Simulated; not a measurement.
# Cs2Tm2Cd2Te6, PBE: a self-consistent calculation at fixed positions

Program: an electronic-structure code (development build), plane waves with its own PAW datasets. The cell is strained, with displaced atoms. It was generated, and needn't be a real material.

## Input

Lengths are in Å, energies in eV and positions fractional. Keys for the starting density, mixing and convergence are left out.

```yaml
crystal:
  lattice:
    - [4.403265, 0.002996, 0.010214]
    - [2.195977, -8.276012, 0.016632]
    - [-0.026803, 0.016024, -11.427347]
  atoms:
    - { symbol: Cs, position: [0.273479, 0.484504, 0.239107] }
    - { symbol: Cs, position: [0.646921, 0.557393, 0.725915] }
    - { symbol: Tm, position: [0.0421, 0.988004, 0.514437] }
    - { symbol: Tm, position: [0.997487, 0.035946, 0.026517] }
    - { symbol: Cd, position: [0.400605, 0.097259, 0.745387] }
    - { symbol: Cd, position: [0.537448, 0.910403, 0.243053] }
    - { symbol: Te, position: [0.428124, 0.263268, 0.543776] }
    - { symbol: Te, position: [0.584587, 0.759234, 0.031624] }
    - { symbol: Te, position: [0.681272, 0.771373, 0.447958] }
    - { symbol: Te, position: [0.445527, 0.256849, 0.946865] }
    - { symbol: Te, position: [0.150618, 0.856424, 0.773515] }
    - { symbol: Te, position: [0.961701, 0.070109, 0.266195] }
kpoints:
  mp_grid: { grid: [4, 2, 2], shift: [0.5, 0.5, 0.0] }
magnetization:
  spin_polarized: false
scf:
  occupations: { method: fermi_dirac }
  lower_state_search: "off"
hamiltonian:
  pseudopotentials: { kind: paw }
  xc: pbe
basis:
  ecutwfc: 420
```

## Result

- Free energy: -95561.7628 eV per cell, -7963.4802 eV per atom (its zero depends on the PAW datasets)
- Energy extrapolated to zero smearing: -95561.3162 eV per cell
- Valence electrons: 200
- k-points at the start of the run: 8
- Spin: not polarised

Electrons near each atom are the smooth valence density's integral over a sphere (radii in Å: Cs 1.40, Tm 1.40, Cd 1.40, Te 1.40). The spheres may overlap, only waves up to 11 Å⁻¹ are summed, and the values aren't ionic charges.

| Atom | Electrons |
|---|---|
| Cs 1 | 6.68 |
| Cs 2 | 6.74 |
| Tm 3 | 20.89 |
| Tm 4 | 20.92 |
| Cd 5 | 18.85 |
| Cd 6 | 19.06 |
| Te 7 | 14.17 |
| Te 8 | 14.15 |
| Te 9 | 14.28 |
| Te 10 | 14.24 |
| Te 11 | 14.26 |
| Te 12 | 14.41 |

Long-wave Fourier components of the smooth valence density, as its integral over the cell times exp(-iG·r), in electrons:

| h k l | d, Å | Re | Im |
|---|---|---|---|
| 0 0 1 | 11.427 | 0.34 | -0.53 |
| 0 1 0 | 8.277 | 82.6 | 3.19 |
| 0 1 -1 | 6.713 | -15.3 | 4.07 |
| 0 1 1 | 6.695 | 14.6 | -9.70 |
| 0 0 2 | 5.714 | 10.9 | -4.56 |
| 0 1 -2 | 4.708 | 4.67 | -2.86 |
| 0 1 2 | 4.696 | -2.72 | -10.3 |
| 1 0 0 | 4.257 | -15.0 | -10.3 |
| 1 1 0 | 4.254 | 4.29 | -6.25 |
| 0 2 0 | 4.139 | 13.2 | 1.82 |
| 1 0 -1 | 3.994 | -29.4 | 8.24 |
| 1 1 -1 | 3.993 | 12.4 | -7.16 |
| 1 0 1 | 3.984 | 19.1 | -8.60 |
| 1 1 1 | 3.980 | -2.55 | -3.86 |

This state isn't known to be the ground state.
